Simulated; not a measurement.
# SePb2, PBE: a self-consistent calculation at fixed positions

Program: an electronic-structure code (development build), plane waves with its own PAW datasets. The cell is a crystal's, with a point defect. It was generated, and needn't be a real material.

## Input

Lengths are in Å, energies in eV and positions fractional. Keys for the starting density, mixing and convergence are left out.

```yaml
crystal:
  lattice:
    - [-2.955946, 0.093694, 3.164623]
    - [3.059966, 0.0201, 3.268643]
    - [-0.073593, 6.468359, 0.113794]
  atoms:
    - { symbol: Se, position: [0.498921, 0.500067, 0.002518] }
    - { symbol: Pb, position: [0.005486, 0.012667, 0.008778] }
    - { symbol: Pb, position: [0.500723, 0.504408, 0.501657] }
kpoints:
  mp_grid: { grid: [4, 4, 3], shift: [0.5, 0.0, 0.0] }
magnetization:
  spin_polarized: false
scf:
  occupations: { method: fermi_dirac, width: 0.0212 }
  lower_state_search: "off"
hamiltonian:
  pseudopotentials: { kind: paw }
  xc: pbe
basis:
  ecutwfc: 420
```

## Result

- Free energy: -29281.8763 eV per cell, -9760.6254 eV per atom (its zero depends on the PAW datasets)
- Energy extrapolated to zero smearing: -29281.8738 eV per cell
- Valence electrons: 44
- k-points at the start of the run: 24
- Spin: not polarised

Electrons near each atom are the smooth valence density's integral over a sphere (radii in Å: Se 1.40, Pb 1.40). The spheres may overlap, only waves up to 11 Å⁻¹ are summed, and the values aren't ionic charges.

| Atom | Electrons |
|---|---|
| Se 1 | 14.89 |
| Pb 2 | 11.81 |
| Pb 3 | 11.80 |

Long-wave Fourier components of the smooth valence density, as its integral over the cell times exp(-iG·r), in electrons:

| h k l | d, Å | Re | Im |
|---|---|---|---|
| 0 0 1 | 6.464 | 14.5 | -0.76 |
| 0 1 0 | 4.467 | -13.3 | -0.52 |
| 1 0 0 | 4.318 | -13.1 | -0.39 |
| 0 1 1 | 3.687 | 5.48 | -1.34 |
| 0 1 -1 | 3.663 | 5.51 | -0.56 |
| 1 0 1 | 3.662 | 5.40 | -0.82 |
| 1 0 -1 | 3.523 | 5.15 | -0.04 |
| 0 0 2 | 3.232 | 27.4 | -1.40 |
| 1 1 0 | 3.214 | 27.1 | -1.08 |
| 1 -1 0 | 3.006 | 25.7 | 0.58 |
| 1 1 1 | 2.920 | 10.6 | -1.01 |
| 1 1 -1 | 2.837 | 10.5 | -0.02 |
| 1 -1 1 | 2.752 | 10.2 | -0.25 |
| 1 -1 -1 | 2.701 | 10.0 | 0.67 |

This state isn't known to be the ground state.
